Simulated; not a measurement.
# P, PBE: a self-consistent calculation at fixed positions

Program: an electronic-structure code (development build), plane waves with its own PAW datasets. The system is an isolated atom, molecule or cluster in a periodic box.

## Input

Lengths are in Å, energies in eV and positions fractional. Keys for the starting density, mixing and convergence are left out.

```yaml
crystal:
  lattice:
    - [6.462291, 0.0, 0.0]
    - [0.0, 7.060186, 0.0]
    - [0.0, 0.0, 6.889435]
  atoms:
    - { symbol: P, position: [0.217206, 0.938398, 0.672955] }
kpoints:
  mp_grid: { grid: [1, 1, 1], shift: [0.0, 0.0, 0.0] }
magnetization:
  spin_polarized: false
scf:
  occupations: { method: fermi_dirac }
  lower_state_search: "off"
hamiltonian:
  pseudopotentials: { kind: paw }
  xc: pbe
basis:
  ecutwfc: 420
```

## Result

- Free energy: -750.6780 eV per cell, -750.6780 eV per atom (its zero depends on the PAW datasets)
- Energy extrapolated to zero smearing: -750.4701 eV per cell
- Valence electrons: 5
- k-points at the start of the run: 1
- Spin: not polarised

Electrons near each atom are the smooth valence density's integral over a sphere (radii in Å: P 1.39). The spheres may overlap, only waves up to 11 Å⁻¹ are summed, and the values aren't ionic charges.

| Atom | Electrons |
|---|---|
| P 1 | 3.70 |

Long-wave Fourier components of the smooth valence density, as its integral over the cell times exp(-iG·r), in electrons:

| h k l | d, Å | Re | Im |
|---|---|---|---|
| 0 1 0 | 7.060 | 3.76 | 1.53 |
| 0 0 1 | 6.889 | -1.87 | 3.56 |
| 1 0 0 | 6.462 | 0.80 | -3.83 |
| 0 1 1 | 4.931 | -2.51 | 2.11 |
| 0 1 -1 | 4.931 | -0.32 | -3.27 |
| 1 1 0 | 4.767 | 1.79 | -2.66 |
| 1 -1 0 | 4.767 | -0.58 | -3.15 |
| 1 0 1 | 4.713 | 2.45 | 2.02 |
| 1 0 -1 | 4.713 | -3.05 | 0.87 |
| 1 1 1 | 3.920 | 1.23 | 2.29 |
| 1 1 -1 | 3.920 | -2.58 | -0.28 |
| 1 -1 1 | 3.920 | 2.48 | 0.78 |
| 1 -1 -1 | 3.920 | -2.05 | 1.61 |
| 0 2 0 | 3.530 | 1.59 | 1.55 |

This state isn't known to be the ground state.
